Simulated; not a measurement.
# Sn2Lu2Pd4, PBE: a self-consistent calculation at fixed positions

Program: an electronic-structure code (development build), plane waves with its own PAW datasets. The cell is strained, with displaced atoms. It was generated, and needn't be a real material.

## Input

Lengths are in Å, energies in eV and positions fractional. Keys for the starting density, mixing and convergence are left out.

```yaml
crystal:
  lattice:
    - [-3.352957, -0.019138, 3.30634]
    - [3.348337, -0.05192, 3.30172]
    - [-0.032782, 6.675605, -0.071058]
  atoms:
    - { symbol: Sn, position: [0.970322, 0.087527, 0.528337] }
    - { symbol: Sn, position: [0.450784, 0.54485, 0.995377] }
    - { symbol: Lu, position: [0.005927, 0.961563, 0.015655] }
    - { symbol: Lu, position: [0.573138, 0.498638, 0.51914] }
    - { symbol: Pd, position: [0.958785, 0.534488, 0.219803] }
    - { symbol: Pd, position: [0.492677, 0.018627, 0.776657] }
    - { symbol: Pd, position: [0.034169, 0.472735, 0.773539] }
    - { symbol: Pd, position: [0.618969, 0.006887, 0.26244] }
kpoints:
  mp_grid: { grid: [4, 4, 3], shift: [0.5, 0.5, 0.0] }
magnetization:
  spin_polarized: false
scf:
  occupations: { method: fermi_dirac }
  lower_state_search: "off"
hamiltonian:
  pseudopotentials: { kind: paw }
  xc: pbe
basis:
  ecutwfc: 420
```

## Result

- Free energy: -69408.2388 eV per cell, -8676.0298 eV per atom (its zero depends on the PAW datasets)
- Energy extrapolated to zero smearing: -69408.1867 eV per cell
- Valence electrons: 150
- k-points at the start of the run: 24
- Spin: not polarised

Electrons near each atom are the smooth valence density's integral over a sphere (radii in Å: Sn 1.40, Lu 1.40, Pd 1.40). The spheres may overlap, only waves up to 11 Å⁻¹ are summed, and the values aren't ionic charges.

| Atom | Electrons |
|---|---|
| Sn 1 | 12.59 |
| Sn 2 | 12.51 |
| Lu 3 | 23.27 |
| Lu 4 | 23.04 |
| Pd 5 | 17.52 |
| Pd 6 | 17.41 |
| Pd 7 | 17.63 |
| Pd 8 | 17.56 |

Long-wave Fourier components of the smooth valence density, as its integral over the cell times exp(-iG·r), in electrons:

| h k l | d, Å | Re | Im |
|---|---|---|---|
| 0 0 1 | 6.674 | 7.22 | 2.96 |
| 1 0 0 | 4.708 | 5.72 | 17.4 |
| 0 1 0 | 4.701 | -1.30 | 0.45 |
| 0 1 -1 | 3.884 | 9.63 | 16.1 |
| 1 0 -1 | 3.863 | 5.86 | -8.84 |
| 1 0 1 | 3.832 | 35.8 | -20.5 |
| 0 1 1 | 3.804 | 24.6 | 9.10 |
| 1 -1 0 | 3.350 | 2.70 | 2.80 |
| 0 0 2 | 3.337 | 4.63 | -5.39 |
| 1 1 0 | 3.304 | 4.81 | 2.73 |
| 1 -1 1 | 3.006 | -3.51 | -0.65 |
| 1 1 -1 | 2.986 | -11.4 | 15.1 |
| 1 -1 -1 | 2.983 | -1.81 | 2.45 |
| 1 1 1 | 2.936 | 5.06 | 11.7 |

This state isn't known to be the ground state.
